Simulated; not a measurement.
# Fe2C2O6, r2SCAN +U: a self-consistent calculation at fixed positions

Program: an electronic-structure code (development build), plane waves with its own PAW datasets. The cell matches entry 9015260 of the Crystallography Open Database, at 1.022 times its volume per atom.

## Input

Lengths are in Å, energies in eV and positions fractional. Keys for the starting density, mixing and convergence are left out.

```yaml
crystal:
  lattice:
    - [2.27970033, 1.31618325, 4.5557044]
    - [-2.27970033, 1.31618325, 4.5557044]
    - [0.0, -2.6323665, 4.5557044]
  atoms:
    - { symbol: Fe, position: [0.0, 0.0, 0.0] }
    - { symbol: Fe, position: [0.5, 0.5, 0.5] }
    - { symbol: C, position: [0.25, 0.25, 0.25] }
    - { symbol: C, position: [0.75, 0.75, 0.75] }
    - { symbol: O, position: [0.5288, 0.9712, 0.25] }
    - { symbol: O, position: [0.25, 0.5288, 0.9712] }
    - { symbol: O, position: [0.9712, 0.25, 0.5288] }
    - { symbol: O, position: [0.4712, 0.0288, 0.75] }
    - { symbol: O, position: [0.75, 0.4712, 0.0288] }
    - { symbol: O, position: [0.0288, 0.75, 0.4712] }
kpoints:
  mp_grid: { grid: [5, 5, 5], shift: [0.0, 0.0, 0.0] }
magnetization:
  spin_polarized: true
scf:
  occupations: { method: fermi_dirac }
hamiltonian:
  pseudopotentials: { kind: paw }
  xc: r2scan
  hubbard:
    projectors: all-electron-ortho-atomic
    sites: [{ species: Fe, l: d, u: 6.18, j: 0.77 }]
total_charge: 1
basis:
  ecutwfc: 500
```

## Result

- Free energy: -12893.5405 eV per cell, -1289.3540 eV per atom (its zero depends on the PAW datasets)
- Energy extrapolated to zero smearing: -12893.5405 eV per cell
- Valence electrons: 75
- k-points at the start of the run: 63 (the crystal's symmetry wasn't imposed)
- Spin: collinear
- Total spin moment of the cell: about 1.0 μB

Electrons near each atom are the smooth valence density's integral over a sphere (radii in Å: Fe 1.40, C 1.06, O 0.95). The spheres may overlap, only waves up to 11 Å⁻¹ are summed, and the values aren't ionic charges. The spin moments are the program's own, from other spheres that don't overlap.

| Atom | Electrons | Spin moment, μB |
|---|---|---|
| Fe 1 | 15.50 | 4.15 |
| Fe 2 | 15.83 | -3.42 |
| C 3 | 6.09 | 0.00 |
| C 4 | 6.09 | 0.00 |
| O 5 | 6.08 | 0.03 |
| O 6 | 6.08 | 0.04 |
| O 7 | 6.07 | 0.04 |
| O 8 | 6.08 | 0.03 |
| O 9 | 6.08 | 0.04 |
| O 10 | 6.07 | 0.04 |

Long-wave Fourier components of the smooth valence density, as its integral over the cell times exp(-iG·r), in electrons:

| h k l | d, Å | Re | Im |
|---|---|---|---|
| 1 1 1 | 4.556 | -0.26 | 0.00 |
| 0 1 0 | 3.793 | -0.30 | 0.00 |
| 1 0 0 | 3.793 | -0.27 | 0.00 |
| 0 0 1 | 3.793 | -0.27 | 0.00 |
| 0 1 1 | 3.419 | 13.3 | 0.00 |
| 1 0 1 | 3.419 | 13.2 | 0.00 |
| 1 1 0 | 3.419 | 13.2 | 0.00 |
| 1 2 1 | 2.584 | 29.0 | 0.00 |
| 2 1 1 | 2.584 | 28.8 | 0.00 |
| 1 1 2 | 2.584 | 28.9 | 0.00 |
| 1 -1 0 | 2.280 | 12.1 | 0.00 |
| 0 1 -1 | 2.280 | 12.0 | 0.00 |
| 1 0 -1 | 2.280 | 12.1 | 0.00 |
| 2 2 2 | 2.278 | -5.44 | 0.00 |

A later search on this cell and these settings reached a state 3.6 meV per atom lower, so the state above isn't the ground state.
